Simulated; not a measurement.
# Ca2Ti2N4, PBEsol: a self-consistent calculation at fixed positions

Program: an electronic-structure code (development build), plane waves with its own PAW datasets. The cell is strained, with displaced atoms. It was generated, and needn't be a real material.

## Input

Lengths are in Å, energies in eV and positions fractional. Keys for the starting density, mixing and convergence are left out.

```yaml
crystal:
  lattice:
    - [3.906528, -0.046574, 0.048704]
    - [-0.042754, 3.888716, 0.006698]
    - [0.093326, 0.01398, 7.65873]
  atoms:
    - { symbol: Ca, position: [0.067362, 0.964536, 0.857787] }
    - { symbol: Ca, position: [0.550277, 0.481593, 0.146908] }
    - { symbol: Ti, position: [0.074722, 0.050825, 0.415271] }
    - { symbol: Ti, position: [0.620674, 0.528462, 0.585872] }
    - { symbol: "N", position: [0.583181, 0.022146, 0.454176] }
    - { symbol: "N", position: [0.073739, 0.481799, 0.520124] }
    - { symbol: "N", position: [0.122885, 0.906314, 0.144706] }
    - { symbol: "N", position: [0.616488, 0.525908, 0.835056] }
kpoints:
  mp_grid: { grid: [5, 5, 3], shift: [0.5, 0.0, 0.5] }
magnetization:
  spin_polarized: false
scf:
  occupations: { method: methfessel_paxton, width: 0.0273 }
  lower_state_search: "off"
hamiltonian:
  pseudopotentials: { kind: paw }
  xc: pbesol
basis:
  ecutwfc: 420
```

## Result

- Free energy: -10059.1349 eV per cell, -1257.3919 eV per atom (its zero depends on the PAW datasets)
- Energy extrapolated to zero smearing: -10059.1349 eV per cell
- Valence electrons: 64
- k-points at the start of the run: 38
- Spin: not polarised

Electrons near each atom are the smooth valence density's integral over a sphere (radii in Å: Ca 1.40, Ti 1.40, N 1.02). The spheres may overlap, only waves up to 11 Å⁻¹ are summed, and the values aren't ionic charges.

| Atom | Electrons |
|---|---|
| Ca 1 | 8.57 |
| Ca 2 | 8.51 |
| Ti 3 | 11.74 |
| Ti 4 | 11.74 |
| N 5 | 4.90 |
| N 6 | 5.01 |
| N 7 | 4.67 |
| N 8 | 4.75 |

Long-wave Fourier components of the smooth valence density, as its integral over the cell times exp(-iG·r), in electrons:

| h k l | d, Å | Re | Im |
|---|---|---|---|
| 0 0 1 | 7.657 | -11.6 | -0.52 |
| 1 0 0 | 3.905 | 1.18 | 1.47 |
| 0 1 0 | 3.888 | -1.06 | 1.55 |
| 0 0 2 | 3.829 | 9.20 | 0.81 |
| 1 0 1 | 3.514 | -5.97 | -3.31 |
| 0 1 1 | 3.472 | -2.08 | -1.66 |
| 0 1 -1 | 3.461 | 3.07 | 9.72 |
| 1 0 -1 | 3.444 | 3.59 | -1.85 |
| 1 -1 0 | 2.787 | 19.1 | -12.1 |
| 1 0 2 | 2.768 | 7.20 | 12.8 |
| 0 1 2 | 2.733 | 3.30 | 16.6 |
| 1 1 0 | 2.724 | 18.4 | -12.3 |
| 0 1 -2 | 2.723 | -1.83 | -20.5 |
| 1 0 -2 | 2.701 | -3.12 | -12.1 |

This state isn't known to be the ground state.
